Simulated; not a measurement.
# Cs2CaCl6, a composed functional: a self-consistent calculation at fixed positions

Program: an electronic-structure code (development build), plane waves with its own PAW datasets. The cell is a known structure type with other elements put in, at an estimated volume. It was generated, and needn't be a real material.

## Input

Lengths are in Å, energies in eV and positions fractional. Keys for the starting density, mixing and convergence are left out.

```yaml
crystal:
  lattice:
    - [0.0, 5.139413, 5.139413]
    - [5.139413, 0.0, 5.139413]
    - [5.139413, 5.139413, 0.0]
  atoms:
    - { symbol: Cs, position: [0.25, 0.25, 0.25] }
    - { symbol: Cs, position: [0.75, 0.75, 0.75] }
    - { symbol: Ca, position: [0.0, 0.0, 0.0] }
    - { symbol: Cl, position: [0.7669, 0.2331, 0.2331] }
    - { symbol: Cl, position: [0.2331, 0.7669, 0.2331] }
    - { symbol: Cl, position: [0.2331, 0.7669, 0.7669] }
    - { symbol: Cl, position: [0.7669, 0.2331, 0.7669] }
    - { symbol: Cl, position: [0.2331, 0.2331, 0.7669] }
    - { symbol: Cl, position: [0.7669, 0.7669, 0.2331] }
kpoints:
  mp_grid: { grid: [2, 2, 2], shift: [0, 0, 0] }
magnetization:
  spin_polarized: false
scf:
  occupations: { method: fermi_dirac }
hamiltonian:
  pseudopotentials: { kind: paw }
  xc:
    exchange: hjs_pbesol
    correlation: pbesol
    exx: { coeff: 0.161, omega: 0.171 }
total_charge: -1
basis:
  ecutwfc: 420
```

## Result

The hybrid ran on the mesh above. Its free energy and density were then corrected to a 3×3×3 mesh, by adding the change that a PBEsol run showed between the two meshes.

- Free energy: -19404.7013 eV per cell, -2156.0779 eV per atom (its zero depends on the PAW datasets)
- Valence electrons: 71
- k-points at the start of the run: 3
- Spin: not polarised

Electrons near each atom are the smooth valence density's integral over a sphere (radii in Å: Cs 1.40, Ca 1.40, Cl 1.28). The spheres may overlap, only waves up to 11 Å⁻¹ are summed, and the values aren't ionic charges.

| Atom | Electrons |
|---|---|
| Cs 1 | 6.70 |
| Cs 2 | 6.70 |
| Ca 3 | 9.21 |
| Cl 4 | 6.24 |
| Cl 5 | 6.24 |
| Cl 6 | 6.24 |
| Cl 7 | 6.24 |
| Cl 8 | 6.24 |
| Cl 9 | 6.24 |

Long-wave Fourier components of the smooth valence density, as its integral over the cell times exp(-iG·r), in electrons:

| h k l | d, Å | Re | Im |
|---|---|---|---|
| 0 0 1 | 5.934 | 12.0 | 0.00 |
| 0 1 0 | 5.934 | 12.0 | 0.00 |
| 1 0 0 | 5.934 | 12.0 | 0.00 |
| 1 1 1 | 5.934 | 12.0 | 0.00 |
| 0 1 1 | 5.139 | 7.65 | 0.00 |
| 1 0 1 | 5.139 | 7.65 | 0.00 |
| 1 1 0 | 5.139 | 7.65 | 0.00 |
| 1 2 1 | 3.634 | 6.34 | 0.00 |
| 2 1 1 | 3.634 | 6.34 | 0.00 |
| 0 1 -1 | 3.634 | 6.34 | 0.00 |
| 1 0 -1 | 3.634 | 6.34 | 0.00 |
| 1 1 2 | 3.634 | 6.34 | 0.00 |
| 1 -1 0 | 3.634 | 6.34 | 0.00 |
| 0 1 2 | 3.099 | 5.05 | 0.00 |

This state isn't known to be the ground state.
